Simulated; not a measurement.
# I6Tl2Pb2, a composed functional: a self-consistent calculation at fixed positions

Program: an electronic-structure code (development build), plane waves with its own PAW datasets. The cell is disordered. It was generated, and needn't be a real material.

## Input

Lengths are in Å, energies in eV and positions fractional. Keys for the starting density, mixing and convergence are left out.

```yaml
crystal:
  lattice:
    - [5.935304, 0.136078, 0.118301]
    - [-0.204206, 8.263533, -0.0326]
    - [-0.848468, 0.152038, 8.383467]
  atoms:
    - { symbol: I, position: [0.780031, 0.494793, 0.807555] }
    - { symbol: I, position: [0.508519, 0.77187, 0.981399] }
    - { symbol: Tl, position: [0.055419, 0.467228, 0.483327] }
    - { symbol: Tl, position: [0.414918, 0.799238, 0.578004] }
    - { symbol: I, position: [0.55329, 0.257414, 0.530496] }
    - { symbol: I, position: [0.979377, 0.935915, 0.825684] }
    - { symbol: I, position: [0.366731, 0.046, 0.222746] }
    - { symbol: I, position: [0.032991, 0.662692, 0.135907] }
    - { symbol: Pb, position: [0.893389, 0.941273, 0.415477] }
    - { symbol: Pb, position: [0.860232, 0.225518, 0.108256] }
kpoints:
  mp_grid: { grid: [3, 2, 2], shift: [0.0, 0.5, 0.5] }
magnetization:
  spin_polarized: false
scf:
  occupations: { method: cold, width: 0.0352 }
  lower_state_search: "off"
hamiltonian:
  pseudopotentials: { kind: paw }
  xc: { exchange: pbe, correlation: pbe }
basis:
  ecutwfc: 420
```

## Result

- Free energy: -91778.7167 eV per cell, -9177.8717 eV per atom (its zero depends on the PAW datasets)
- Energy extrapolated to zero smearing: -91778.7161 eV per cell
- Valence electrons: 156
- k-points at the start of the run: 6
- Spin: not polarised

Electrons near each atom are the smooth valence density's integral over a sphere (radii in Å: I 1.40, Tl 1.40, Pb 1.40). The spheres may overlap, only waves up to 11 Å⁻¹ are summed, and the values aren't ionic charges.

| Atom | Electrons |
|---|---|
| I 1 | 15.05 |
| I 2 | 15.05 |
| Tl 3 | 11.16 |
| Tl 4 | 11.14 |
| I 5 | 15.04 |
| I 6 | 15.03 |
| I 7 | 15.02 |
| I 8 | 15.05 |
| Pb 9 | 11.85 |
| Pb 10 | 11.78 |

Long-wave Fourier components of the smooth valence density, as the integral over the cell of the density times exp(-iG·r), in electrons:

| h k l | d, Å | Re | Im |
|---|---|---|---|
| 0 0 1 | 8.399 | 2.85 | -3.76 |
| 0 1 0 | 8.265 | 12.8 | 15.4 |
| 0 1 1 | 5.940 | -7.57 | 6.08 |
| 1 0 0 | 5.919 | 10.6 | 14.8 |
| 0 1 -1 | 5.843 | 8.85 | 32.9 |
| 1 0 -1 | 5.032 | 26.8 | 11.0 |
| 1 -1 0 | 4.813 | -22.6 | -15.9 |
| 1 1 0 | 4.811 | 2.77 | -5.92 |
| 1 0 1 | 4.665 | -6.88 | 2.55 |
| 1 -1 -1 | 4.318 | 0.18 | -12.9 |
| 1 1 -1 | 4.279 | -11.3 | -40.4 |
| 0 0 2 | 4.200 | 14.1 | -6.42 |
| 0 2 0 | 4.133 | 0.37 | 8.76 |
| 1 1 1 | 4.078 | 14.9 | -6.70 |

This state isn't known to be the ground state.
